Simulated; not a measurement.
# Sn2Cd2S8Li4, r2SCAN: a self-consistent calculation at fixed positions

Program: an electronic-structure code (development build), plane waves with its own PAW datasets. The cell is a known structure type with other elements put in, at an estimated volume, with no exact symmetry. It was generated, and needn't be a real material.

## Input

Lengths are in Å, energies in eV and positions fractional. Keys for the starting density, mixing and convergence are left out.

```yaml
crystal:
  lattice:
    - [8.0806273, -0.03693606, -0.01929395]
    - [-0.03235345, 6.94694954, -0.02162708]
    - [-0.0157363, -0.02013851, 6.62812771]
  atoms:
    - { symbol: Sn, position: [0.492507, 0.184852, 0.803893] }
    - { symbol: Sn, position: [0.996336, 0.847368, 0.304837] }
    - { symbol: Cd, position: [0.504154, 0.848724, 0.292713] }
    - { symbol: Cd, position: [0.025879, 0.16508, 0.812082] }
    - { symbol: S, position: [0.500566, 0.198951, 0.172408] }
    - { symbol: S, position: [0.990868, 0.810756, 0.649656] }
    - { symbol: S, position: [0.517936, 0.821643, 0.703025] }
    - { symbol: S, position: [0.003928, 0.142089, 0.189796] }
    - { symbol: S, position: [0.254799, 0.336631, 0.670782] }
    - { symbol: S, position: [0.230374, 0.665582, 0.175598] }
    - { symbol: S, position: [0.724895, 0.362094, 0.687863] }
    - { symbol: S, position: [0.772961, 0.679524, 0.193577] }
    - { symbol: Li, position: [0.261994, 0.32667, 0.283739] }
    - { symbol: Li, position: [0.259048, 0.668142, 0.790743] }
    - { symbol: Li, position: [0.754704, 0.326026, 0.32989] }
    - { symbol: Li, position: [0.735749, 0.668395, 0.784458] }
kpoints:
  mp_grid: { grid: [3, 3, 3], shift: [0.5, 0.0, 0.5] }
magnetization:
  spin_polarized: false
scf:
  occupations: { method: fermi_dirac }
  lower_state_search: "off"
hamiltonian:
  pseudopotentials: { kind: paw }
  xc: r2scan
basis:
  ecutwfc: 500
```

## Result

- Free energy: -36695.2994 eV per cell, -2293.4562 eV per atom (its zero depends on the PAW datasets)
- Energy extrapolated to zero smearing: -36695.2994 eV per cell
- Valence electrons: 128
- k-points at the start of the run: 14
- Spin: not polarised

Electrons near each atom are the smooth valence density's integral over a sphere (radii in Å: Sn 1.40, Cd 1.40, S 1.32, Li 1.40). The spheres may overlap, only waves up to 11 Å⁻¹ are summed, and the values aren't ionic charges.

| Atom | Electrons |
|---|---|
| Sn 1 | 12.28 |
| Sn 2 | 12.68 |
| Cd 3 | 18.62 |
| Cd 4 | 18.68 |
| S 5 | 5.39 |
| S 6 | 5.42 |
| S 7 | 5.30 |
| S 8 | 5.55 |
| S 9 | 5.44 |
| S 10 | 5.35 |
| S 11 | 5.38 |
| S 12 | 5.46 |
| Li 13 | 2.86 |
| Li 14 | 2.75 |
| Li 15 | 2.71 |
| Li 16 | 3.17 |

Long-wave Fourier components of the smooth valence density, as the integral over the cell of the density times exp(-iG·r), in electrons:

| h k l | d, Å | Re | Im |
|---|---|---|---|
| 1 0 0 | 8.080 | -0.30 | -2.06 |
| 0 1 0 | 6.947 | 25.0 | -0.66 |
| 0 0 1 | 6.628 | 0.93 | -0.89 |
| 1 -1 0 | 5.292 | 6.89 | 5.43 |
| 1 1 0 | 5.244 | -2.89 | -7.75 |
| 1 0 -1 | 5.137 | -0.21 | -10.6 |
| 1 0 1 | 5.112 | 5.02 | 5.58 |
| 0 1 -1 | 4.810 | -35.1 | -8.68 |
| 0 1 1 | 4.781 | 36.7 | -18.6 |
| 1 -1 1 | 4.139 | 3.63 | 10.3 |
| 1 -1 -1 | 4.132 | 0.41 | -6.89 |
| 1 1 -1 | 4.128 | -1.48 | -6.27 |
| 1 1 1 | 4.097 | 4.46 | 2.23 |
| 2 0 0 | 4.040 | 41.9 | -5.64 |

This state isn't known to be the ground state.
